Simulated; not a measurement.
# BaF6Cr, r2SCAN +U: a self-consistent calculation at fixed positions

Program: an electronic-structure code (development build), plane waves with its own PAW datasets. The cell matches entry 1525278 of the Crystallography Open Database, at 1.034 times its volume per atom.

## Input

Lengths are in Å, energies in eV and positions fractional. Keys for the starting density, mixing and convergence are left out.

```yaml
crystal:
  lattice:
    - [3.70447752, 2.13877969, 2.40528167]
    - [-3.70447752, 2.13877969, 2.40528167]
    - [0.0, -4.27755939, 2.40528167]
  atoms:
    - { symbol: Ba, position: [0.5, 0.5, 0.5] }
    - { symbol: F, position: [0.26, 0.897, 0.26] }
    - { symbol: F, position: [0.26, 0.26, 0.897] }
    - { symbol: F, position: [0.897, 0.26, 0.26] }
    - { symbol: F, position: [0.74, 0.103, 0.74] }
    - { symbol: F, position: [0.103, 0.74, 0.74] }
    - { symbol: F, position: [0.74, 0.74, 0.103] }
    - { symbol: Cr, position: [0.0, 0.0, 0.0] }
kpoints:
  mp_grid: { grid: [4, 4, 4], shift: [0.0, 0.0, 0.0] }
magnetization:
  spin_polarized: true
scf:
  occupations: { method: fermi_dirac }
hamiltonian:
  pseudopotentials: { kind: paw }
  xc: r2scan
  hubbard:
    projectors: all-electron-ortho-atomic
    sites: [{ species: Cr, l: d, u_eff: 2.13 }]
basis:
  ecutwfc: 500
```

## Result

- Free energy: -14213.5777 eV per cell, -1776.6972 eV per atom (its zero depends on the PAW datasets)
- Energy extrapolated to zero smearing: -14213.5772 eV per cell
- Valence electrons: 66
- k-points at the start of the run: 36 (the crystal's symmetry wasn't imposed)
- Spin: collinear
- Total spin moment of the cell: about 2.0 μB

Electrons near each atom are the smooth valence density's integral over a sphere (radii in Å: Ba 1.40, F 0.96, Cr 1.40). The spheres may overlap, only waves up to 11 Å⁻¹ are summed, and the values aren't ionic charges. The spin moments are the program's own, from other spheres that don't overlap.

| Atom | Electrons | Spin moment, μB |
|---|---|---|
| Ba 1 | 7.28 | 0.00 |
| F 2 | 6.74 | -0.01 |
| F 3 | 6.74 | -0.01 |
| F 4 | 6.75 | 0.01 |
| F 5 | 6.74 | -0.01 |
| F 6 | 6.75 | 0.01 |
| F 7 | 6.74 | -0.01 |
| Cr 8 | 14.85 | 1.68 |

Eigenvalues of the Hubbard occupation matrices (spin up; spin down):

- Cr 8 3d: 0.28 0.33 0.34 0.96 0.97; 0.13 0.14 0.18 0.28 0.28

Long-wave Fourier components of the smooth valence density, as its integral over the cell times exp(-iG·r), in electrons:

| h k l | d, Å | Re | Im |
|---|---|---|---|
| 0 1 0 | 4.795 | 13.8 | 0.00 |
| 1 0 0 | 4.795 | 13.9 | 0.00 |
| 0 0 1 | 4.795 | 13.8 | 0.00 |
| 1 -1 0 | 3.704 | 11.1 | 0.00 |
| 0 1 -1 | 3.704 | 11.1 | 0.00 |
| 1 0 -1 | 3.704 | 11.1 | 0.00 |
| 1 0 1 | 3.145 | 14.3 | 0.00 |
| 0 1 1 | 3.145 | 14.2 | 0.00 |
| 1 1 0 | 3.145 | 14.3 | 0.00 |
| 1 -1 1 | 2.932 | 15.1 | 0.00 |
| 1 -1 -1 | 2.932 | 15.1 | 0.00 |
| 1 1 -1 | 2.932 | 15.1 | 0.00 |
| 1 1 1 | 2.405 | -19.1 | 0.00 |
| 0 2 0 | 2.397 | -6.50 | 0.00 |

This state isn't known to be the ground state.
